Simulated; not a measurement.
# AuCl4Tl2, HSE06: a self-consistent calculation at fixed positions

Program: an electronic-structure code (development build), plane waves with its own PAW datasets. The cell is a known structure type with other elements put in, then strained and with its atoms displaced. It was generated, and needn't be a real material.

## Input

Lengths are in Å, energies in eV and positions fractional. Keys for the starting density, mixing and convergence are left out.

```yaml
crystal:
  lattice:
    - [7.282076, 0.018624, 0.079046]
    - [0.018624, 7.187226, 0.147491]
    - [0.047253, 0.088169, 4.182132]
  atoms:
    - { symbol: Au, position: [0.978895, 0.991749, 0.969745] }
    - { symbol: Cl, position: [0.235365, 0.181095, 0.989919] }
    - { symbol: Cl, position: [0.774112, 0.255286, 0.99194] }
    - { symbol: Cl, position: [0.760511, 0.760657, 0.002178] }
    - { symbol: Cl, position: [0.222497, 0.75821, 0.012357] }
    - { symbol: Tl, position: [0.001018, 0.48911, 0.516584] }
    - { symbol: Tl, position: [0.522957, 0.999424, 0.500671] }
kpoints:
  mp_grid: { grid: [2, 2, 3], shift: [0, 0, 0] }
magnetization:
  spin_polarized: false
scf:
  occupations: { method: fermi_dirac, width: 0.0675 }
hamiltonian:
  pseudopotentials: { kind: paw }
  xc: hse06
basis:
  ecutwfc: 420
```

## Result

The hybrid ran on the mesh above. Its free energy and density were then corrected to a 3×3×4 mesh, by adding the change that a PBE run showed between the two meshes.

- Free energy: -40372.4306 eV per cell, -5767.4901 eV per atom (its zero depends on the PAW datasets)
- Valence electrons: 73
- k-points at the start of the run: 8
- Spin: not polarised

Electrons near each atom are the smooth valence density's integral over a sphere (radii in Å: Au 1.40, Cl 1.28, Tl 1.40). The spheres may overlap, only waves up to 11 Å⁻¹ are summed, and the values aren't ionic charges.

| Atom | Electrons |
|---|---|
| Au 1 | 17.95 |
| Cl 2 | 6.27 |
| Cl 3 | 6.23 |
| Cl 4 | 6.28 |
| Cl 5 | 6.21 |
| Tl 6 | 11.11 |
| Tl 7 | 11.11 |

Long-wave Fourier components of the smooth valence density, as its integral over the cell times exp(-iG·r), in electrons:

| h k l | d, Å | Re | Im |
|---|---|---|---|
| 1 0 0 | 7.281 | 20.2 | 3.82 |
| 0 1 0 | 7.183 | 20.4 | 0.73 |
| 1 1 0 | 5.125 | -3.86 | 1.29 |
| 1 -1 0 | 5.102 | -4.47 | 1.08 |
| 0 0 1 | 4.179 | 16.0 | 3.83 |
| 0 1 1 | 3.679 | 16.2 | 3.43 |
| 1 0 1 | 3.659 | 14.6 | 3.97 |
| 2 0 0 | 3.640 | 12.0 | 0.66 |
| 0 2 0 | 3.591 | 13.7 | 0.56 |
| 1 0 -1 | 3.590 | 15.6 | -2.65 |
| 0 1 -1 | 3.548 | 14.3 | -0.20 |
| 1 1 1 | 3.312 | 27.6 | 1.24 |
| 1 -1 -1 | 3.255 | 27.2 | -4.18 |
| 2 1 0 | 3.253 | 10.9 | 0.67 |

This state isn't known to be the ground state.
